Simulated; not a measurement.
# NdMn2Si2Pd2Ta2Tm, LDA: a self-consistent calculation at fixed positions

Program: an electronic-structure code (development build), plane waves with its own PAW datasets. The cell is a stack of two films. It was generated, and needn't be a real material.

## Input

Lengths are in Å, energies in eV and positions fractional. Keys for the starting density, mixing and convergence are left out.

```yaml
crystal:
  lattice:
    - [4.214242, -0.041251, 0.074321]
    - [2.051262, 5.427469, 0.036735]
    - [0.146129, -0.000618, 8.108981]
  atoms:
    - { symbol: Nd, position: [0.81392, 0.454786, 0.237783] }
    - { symbol: Mn, position: [0.139235, 0.885514, 0.122209] }
    - { symbol: Mn, position: [0.54625, 0.02782, 0.346233] }
    - { symbol: Si, position: [0.146555, 0.803182, 0.379877] }
    - { symbol: Si, position: [0.475331, 0.134821, 0.06282] }
    - { symbol: Pd, position: [0.622323, 0.897284, 0.605954] }
    - { symbol: Pd, position: [0.071903, 0.028403, 0.850271] }
    - { symbol: Ta, position: [0.635987, 0.81287, 0.909458] }
    - { symbol: Ta, position: [0.988747, 0.136002, 0.548801] }
    - { symbol: Tm, position: [0.354771, 0.463674, 0.741127] }
  symmetry: { detect: false, time_reversal: true }
kpoints:
  mp_grid: { grid: [5, 4, 3], shift: [0.5, 0.0, 0.0] }
magnetization:
  spin_polarized: true
scf:
  occupations: { method: cold, width: 0.0593 }
  lower_state_search: "off"
hamiltonian:
  pseudopotentials: { kind: paw }
  xc: lda
basis:
  ecutwfc: 420
```

## Result

- Free energy: -61775.9600 eV per cell, -6177.5960 eV per atom (its zero depends on the PAW datasets)
- Energy extrapolated to zero smearing: -61775.9619 eV per cell
- Valence electrons: 137
- k-points at the start of the run: 31
- Spin: collinear
- Total spin moment of the cell: about 1.5 μB

Electrons near each atom are the smooth valence density's integral over a sphere (radii in Å: Nd 1.40, Mn 1.40, Si 1.40, Pd 1.40, Ta 1.40, Tm 1.40). The spheres may overlap, only waves up to 11 Å⁻¹ are summed, and the values aren't ionic charges. The spin moments are the program's own, from other spheres that don't overlap.

| Atom | Electrons | Spin moment, μB |
|---|---|---|
| Nd 1 | 11.61 | -3.32 |
| Mn 2 | 15.00 | 1.85 |
| Mn 3 | 14.98 | 2.12 |
| Si 4 | 3.99 | -0.01 |
| Si 5 | 3.99 | -0.01 |
| Pd 6 | 17.81 | 0.06 |
| Pd 7 | 17.84 | 0.03 |
| Ta 8 | 11.82 | -0.07 |
| Ta 9 | 11.62 | -0.11 |
| Tm 10 | 20.88 | 1.20 |

Long-wave Fourier components of the smooth valence density, as its integral over the cell times exp(-iG·r), in electrons:

| h k l | d, Å | Re | Im |
|---|---|---|---|
| 0 0 1 | 8.105 | -2.06 | 17.8 |
| 0 1 0 | 5.447 | 34.7 | 7.83 |
| 0 1 1 | 4.522 | -2.11 | 5.38 |
| 0 1 -1 | 4.520 | -3.10 | 14.0 |
| 0 0 2 | 4.053 | -19.4 | -0.93 |
| 1 0 0 | 3.955 | -6.84 | -3.27 |
| 1 1 0 | 3.902 | 3.40 | -2.03 |
| 1 0 1 | 3.602 | 24.7 | -18.8 |
| 1 1 1 | 3.562 | 4.44 | -1.49 |
| 1 0 -1 | 3.509 | 0.51 | -5.75 |
| 1 1 -1 | 3.471 | 27.2 | -13.8 |
| 0 1 2 | 3.252 | 30.3 | 13.2 |
| 0 1 -2 | 3.251 | 17.2 | 0.47 |
| 1 0 2 | 2.879 | 6.18 | 7.17 |

This state isn't known to be the ground state. An open f shell has many self-consistent states, and a run often ends in a higher one.
